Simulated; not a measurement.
# P8Ag4, RPBE: a self-consistent calculation at fixed positions

Program: an electronic-structure code (development build), plane waves with its own PAW datasets. The cell is a known structure type with other elements put in, at an estimated volume. It was generated, and needn't be a real material.

## Input

Lengths are in Å, energies in eV and positions fractional. Keys for the starting density, mixing and convergence are left out.

```yaml
crystal:
  lattice:
    - [6.078625, 0.0, 0.0]
    - [0.0, 5.036186, 0.0]
    - [3.038768, 0.0, 7.27414]
  atoms:
    - { symbol: P, position: [0.8261, 0.1147, 0.5805] }
    - { symbol: P, position: [0.6739, 0.6147, 0.9195] }
    - { symbol: P, position: [0.1739, 0.8853, 0.4195] }
    - { symbol: P, position: [0.3261, 0.3853, 0.0805] }
    - { symbol: Ag, position: [0.7277, 0.4605, 0.4158] }
    - { symbol: Ag, position: [0.7723, 0.9605, 0.0842] }
    - { symbol: Ag, position: [0.2723, 0.5395, 0.5842] }
    - { symbol: Ag, position: [0.2277, 0.0395, 0.9158] }
    - { symbol: P, position: [0.5504, 0.7788, 0.6989] }
    - { symbol: P, position: [0.9496, 0.2788, 0.8011] }
    - { symbol: P, position: [0.4496, 0.2212, 0.3011] }
    - { symbol: P, position: [0.0504, 0.7212, 0.1989] }
kpoints:
  mp_grid: { grid: [3, 4, 3], shift: [0.0, 0.0, 0.0] }
magnetization:
  spin_polarized: false
scf:
  occupations: { method: fermi_dirac }
  lower_state_search: "off"
hamiltonian:
  pseudopotentials: { kind: paw }
  xc: rpbe
basis:
  ecutwfc: 420
```

## Result

- Free energy: -36464.6993 eV per cell, -3038.7249 eV per atom (its zero depends on the PAW datasets)
- Energy extrapolated to zero smearing: -36464.6974 eV per cell
- Valence electrons: 116
- k-points at the start of the run: 15
- Spin: not polarised

Electrons near each atom are the smooth valence density's integral over a sphere (radii in Å: P 1.39, Ag 1.40). The spheres may overlap, only waves up to 11 Å⁻¹ are summed, and the values aren't ionic charges.

| Atom | Electrons |
|---|---|
| P 1 | 4.71 |
| P 2 | 4.71 |
| P 3 | 4.71 |
| P 4 | 4.71 |
| Ag 5 | 18.32 |
| Ag 6 | 18.32 |
| Ag 7 | 18.32 |
| Ag 8 | 18.32 |
| P 9 | 4.71 |
| P 10 | 4.71 |
| P 11 | 4.71 |
| P 12 | 4.71 |

Long-wave Fourier components of the smooth valence density, as its integral over the cell times exp(-iG·r), in electrons:

| h k l | d, Å | Re | Im |
|---|---|---|---|
| 1 0 1 | 5.609 | 29.2 | 0.00 |
| 0 1 1 | 4.141 | 42.6 | 0.00 |
| 0 1 -1 | 4.141 | 42.6 | 0.00 |
| 1 0 -1 | 3.791 | -15.6 | 0.00 |
| 1 1 0 | 3.747 | 9.52 | 0.00 |
| 1 -1 0 | 3.747 | 9.52 | 0.00 |
| 1 1 1 | 3.747 | -4.81 | 0.00 |
| 1 -1 1 | 3.747 | 4.81 | 0.00 |
| 0 0 2 | 3.637 | 25.2 | 0.00 |
| 1 1 -1 | 3.029 | -21.9 | 0.00 |
| 1 -1 -1 | 3.029 | 21.9 | 0.00 |
| 1 1 2 | 3.029 | 52.4 | 0.00 |
| 1 -1 2 | 3.029 | 52.4 | 0.00 |
| 0 1 2 | 2.949 | 10.9 | 0.00 |

This state isn't known to be the ground state.
